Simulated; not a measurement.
# Fe2S8Cr6, a composed functional: a self-consistent calculation at fixed positions

Program: an electronic-structure code (development build), plane waves with its own PAW datasets. The cell is a slab in vacuum. It was generated, and needn't be a real material.

## Input

Lengths are in Å, energies in eV and positions fractional. Keys for the starting density, mixing and convergence are left out.

```yaml
crystal:
  lattice:
    - [6.215897, 0.0, 0.0]
    - [-0.33492, 6.249509, 0.0]
    - [0.0, 0.0, 22.76523104]
  atoms:
    - { symbol: Fe, position: [0.081352, 0.025022, 0.41052008], spin: 4.0 }
    - { symbol: Fe, position: [0.8304, 0.96509, 0.50526487], spin: -4.0 }
    - { symbol: S, position: [0.041563, 0.662589, 0.55374253] }
    - { symbol: S, position: [0.735619, 0.140932, 0.6266236] }
    - { symbol: S, position: [0.133357, 0.166717, 0.50726713] }
    - { symbol: S, position: [0.815599, 0.761335, 0.40079688] }
    - { symbol: S, position: [0.366523, 0.145426, 0.3733764] }
    - { symbol: S, position: [0.549478, 0.766875, 0.54568104] }
    - { symbol: S, position: [0.717325, 0.302971, 0.49224941] }
    - { symbol: S, position: [0.240004, 0.592428, 0.42534624] }
    - { symbol: Cr, position: [0.146686, 0.315442, 0.61137784], spin: 3.0 }
    - { symbol: Cr, position: [0.690578, 0.513566, 0.59050233], spin: -3.0 }
    - { symbol: Cr, position: [0.351213, 0.538024, 0.52584999], spin: 3.0 }
    - { symbol: Cr, position: [0.546357, 0.436449, 0.39951981], spin: -3.0 }
    - { symbol: Cr, position: [0.444693, 0.154249, 0.56899818], spin: 3.0 }
    - { symbol: Cr, position: [0.314653, 0.724415, 0.6242291], spin: -3.0 }
kpoints:
  mp_grid: { grid: [3, 3, 1], shift: [0.5, 0.5, 0.0] }
magnetization:
  spin_polarized: true
scf:
  occupations: { method: fermi_dirac }
hamiltonian:
  pseudopotentials: { kind: paw }
  xc:
    exchange: { pbe: { weight: 1.0, kappa: 0.532, mu: 0.197 } }
    correlation: lda
efield:
  axis: 3
  dipole_correction: true
basis:
  ecutwfc: 420
```

## Result

- Free energy: -36637.2004 eV per cell, -2289.8250 eV per atom (its zero depends on the PAW datasets)
- Energy extrapolated to zero smearing: -36636.9488 eV per cell
- Valence electrons: 164
- k-points at the start of the run: 5
- Spin: collinear
- Total spin moment of the cell: about 4.2 μB

Electrons near each atom are the smooth valence density's integral over a sphere (radii in Å: Fe 1.40, S 1.32, Cr 1.40). The spheres may overlap, only waves up to 11 Å⁻¹ are summed, and the values aren't ionic charges. The spin moments are the program's own, from other spheres that don't overlap.

| Atom | Electrons | Spin moment, μB |
|---|---|---|
| Fe 1 | 15.61 | 2.64 |
| Fe 2 | 15.70 | 2.29 |
| S 3 | 5.52 | 0.03 |
| S 4 | 5.34 | 0.03 |
| S 5 | 5.51 | 0.02 |
| S 6 | 5.23 | 0.17 |
| S 7 | 5.50 | 0.10 |
| S 8 | 6.22 | 0.00 |
| S 9 | 5.36 | 0.09 |
| S 10 | 5.26 | 0.11 |
| Cr 11 | 13.13 | 2.85 |
| Cr 12 | 13.50 | 2.36 |
| Cr 13 | 14.28 | 0.08 |
| Cr 14 | 13.31 | -2.26 |
| Cr 15 | 13.56 | -2.03 |
| Cr 16 | 13.24 | -2.87 |

Long-wave Fourier components of the smooth valence density, as its integral over the cell times exp(-iG·r), in electrons:

| h k l | d, Å | Re | Im |
|---|---|---|---|
| 0 0 1 | 22.765 | -140 | 15.6 |
| 0 0 2 | 11.383 | 81.4 | -24.5 |
| 0 0 3 | 7.588 | -15.0 | 24.5 |
| 0 1 0 | 6.250 | -6.24 | -9.37 |
| 1 0 0 | 6.207 | -12.6 | -12.7 |
| 0 1 1 | 6.027 | 3.61 | -2.10 |
| 0 1 -1 | 6.027 | 5.15 | 16.9 |
| 1 0 1 | 5.988 | 13.9 | 3.13 |
| 1 0 -1 | 5.988 | 5.95 | 14.1 |
| 0 0 4 | 5.691 | -31.2 | -18.6 |
| 0 1 2 | 5.478 | 1.02 | 12.8 |
| 0 1 -2 | 5.478 | 0.28 | -17.9 |
| 1 0 2 | 5.449 | -9.16 | 12.1 |
| 1 0 -2 | 5.449 | 2.20 | -9.57 |

This state isn't known to be the ground state.
